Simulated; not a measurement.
# MgNi2, r2SCAN: a self-consistent calculation at fixed positions

Program: an electronic-structure code (development build), plane waves with its own PAW datasets. The cell is a crystal's, with a point defect. It was generated, and needn't be a real material.

## Input

Lengths are in Å, energies in eV and positions fractional. Keys for the starting density, mixing and convergence are left out.

```yaml
crystal:
  lattice:
    - [-0.045606, 3.129609, 3.071579]
    - [3.050057, -0.008296, 3.034269]
    - [3.026371, 3.068613, 0.01539]
  atoms:
    - { symbol: Mg, position: [0.497349, 0.49521, 0.503477] }
    - { symbol: Ni, position: [0.250528, 0.24821, 0.262898] }
    - { symbol: Ni, position: [0.751451, 0.743332, 0.755381] }
kpoints:
  mp_grid: { grid: [5, 5, 5], shift: [0.0, 0.5, 0.5] }
magnetization:
  spin_polarized: false
scf:
  occupations: { method: fermi_dirac }
  lower_state_search: "off"
hamiltonian:
  pseudopotentials: { kind: paw }
  xc: r2scan
basis:
  ecutwfc: 500
```

## Result

- Free energy: -13614.2727 eV per cell, -4538.0909 eV per atom (its zero depends on the PAW datasets)
- Energy extrapolated to zero smearing: -13614.2078 eV per cell
- Valence electrons: 46
- k-points at the start of the run: 63
- Spin: not polarised

Electrons near each atom are the smooth valence density's integral over a sphere (radii in Å: Mg 1.40, Ni 1.38). The spheres may overlap, only waves up to 11 Å⁻¹ are summed, and the values aren't ionic charges.

| Atom | Electrons |
|---|---|
| Mg 1 | 9.09 |
| Ni 2 | 17.19 |
| Ni 3 | 17.19 |

Long-wave Fourier components of the smooth valence density, as the integral over the cell of the density times exp(-iG·r), in electrons:

| h k l | d, Å | Re | Im |
|---|---|---|---|
| 1 0 0 | 3.599 | -7.53 | -0.13 |
| 0 1 0 | 3.542 | -8.00 | -0.24 |
| 1 1 1 | 3.529 | -6.48 | -0.23 |
| 0 0 1 | 3.506 | -8.20 | 0.20 |
| 1 0 1 | 3.102 | -20.4 | 1.73 |
| 0 1 1 | 3.060 | -20.2 | 0.91 |
| 1 1 0 | 3.045 | -20.2 | -0.22 |
| 1 -1 0 | 2.204 | 28.8 | -0.83 |
| 2 1 1 | 2.192 | 28.6 | -0.73 |
| 1 0 -1 | 2.166 | 28.4 | 1.38 |
| 0 1 -1 | 2.155 | 28.3 | 2.19 |
| 1 1 2 | 2.155 | 28.2 | -2.09 |
| 1 2 1 | 2.151 | 28.3 | 0.10 |
| 2 0 1 | 1.887 | -5.14 | -0.09 |

This state isn't known to be the ground state. Spin polarisation was switched off, and a magnetic state may lie much lower.
